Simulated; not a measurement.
# Zn2Si2Ca2, PBEsol: a self-consistent calculation at fixed positions

Program: an electronic-structure code (development build), plane waves with its own PAW datasets. The cell is a known structure type with other elements put in, at an estimated volume. It was generated, and needn't be a real material.

## Input

Lengths are in Å, energies in eV and positions fractional. Keys for the starting density, mixing and convergence are left out.

```yaml
crystal:
  lattice:
    - [2.043688, 3.539771, 0.0]
    - [-2.043688, 3.539771, 0.0]
    - [0.0, 0.0, 8.186155]
  atoms:
    - { symbol: Zn, position: [0.3333, 0.3334, 0.25] }
    - { symbol: Zn, position: [0.6666, 0.6667, 0.75] }
    - { symbol: Si, position: [0.3333, 0.3334, 0.75] }
    - { symbol: Si, position: [0.6666, 0.6667, 0.25] }
    - { symbol: Ca, position: [0.0, 0.0, 0.0] }
    - { symbol: Ca, position: [0.0, 0.0, 0.5] }
kpoints:
  mp_grid: { grid: [5, 5, 3], shift: [0.0, 0.0, 0.0] }
magnetization:
  spin_polarized: false
scf:
  occupations: { method: fermi_dirac, width: 0.0144 }
  lower_state_search: "off"
hamiltonian:
  pseudopotentials: { kind: paw }
  xc: pbesol
basis:
  ecutwfc: 420
```

## Result

- Free energy: -11394.9972 eV per cell, -1899.1662 eV per atom (its zero depends on the PAW datasets)
- Energy extrapolated to zero smearing: -11394.9953 eV per cell
- Valence electrons: 52
- k-points at the start of the run: 18
- Spin: not polarised

Electrons near each atom are the smooth valence density's integral over a sphere (radii in Å: Zn 1.40, Si 1.40, Ca 1.40). The spheres may overlap, only waves up to 11 Å⁻¹ are summed, and the values aren't ionic charges.

| Atom | Electrons |
|---|---|
| Zn 1 | 11.57 |
| Zn 2 | 11.57 |
| Si 3 | 3.45 |
| Si 4 | 3.45 |
| Ca 5 | 8.53 |
| Ca 6 | 8.53 |

Long-wave Fourier components of the smooth valence density, as its integral over the cell times exp(-iG·r), in electrons:

| h k l | d, Å | Re | Im |
|---|---|---|---|
| 0 0 2 | 4.093 | -9.68 | 0.00 |
| 0 1 0 | 3.540 | 1.87 | 0.00 |
| 1 0 0 | 3.540 | 1.87 | 0.00 |
| 1 1 0 | 3.540 | 1.88 | 0.00 |
| 0 1 1 | 3.249 | -12.8 | 0.00 |
| 0 1 -1 | 3.249 | 12.8 | 0.00 |
| 1 0 1 | 3.249 | -12.8 | 0.00 |
| 1 0 -1 | 3.249 | 12.8 | 0.00 |
| 1 1 1 | 3.249 | 12.8 | 0.00 |
| 1 1 -1 | 3.249 | -12.8 | 0.00 |
| 0 1 2 | 2.677 | 18.7 | 0.00 |
| 0 1 -2 | 2.677 | 18.7 | 0.00 |
| 1 0 2 | 2.677 | 18.7 | 0.00 |
| 1 0 -2 | 2.677 | 18.7 | 0.00 |

This state isn't known to be the ground state.
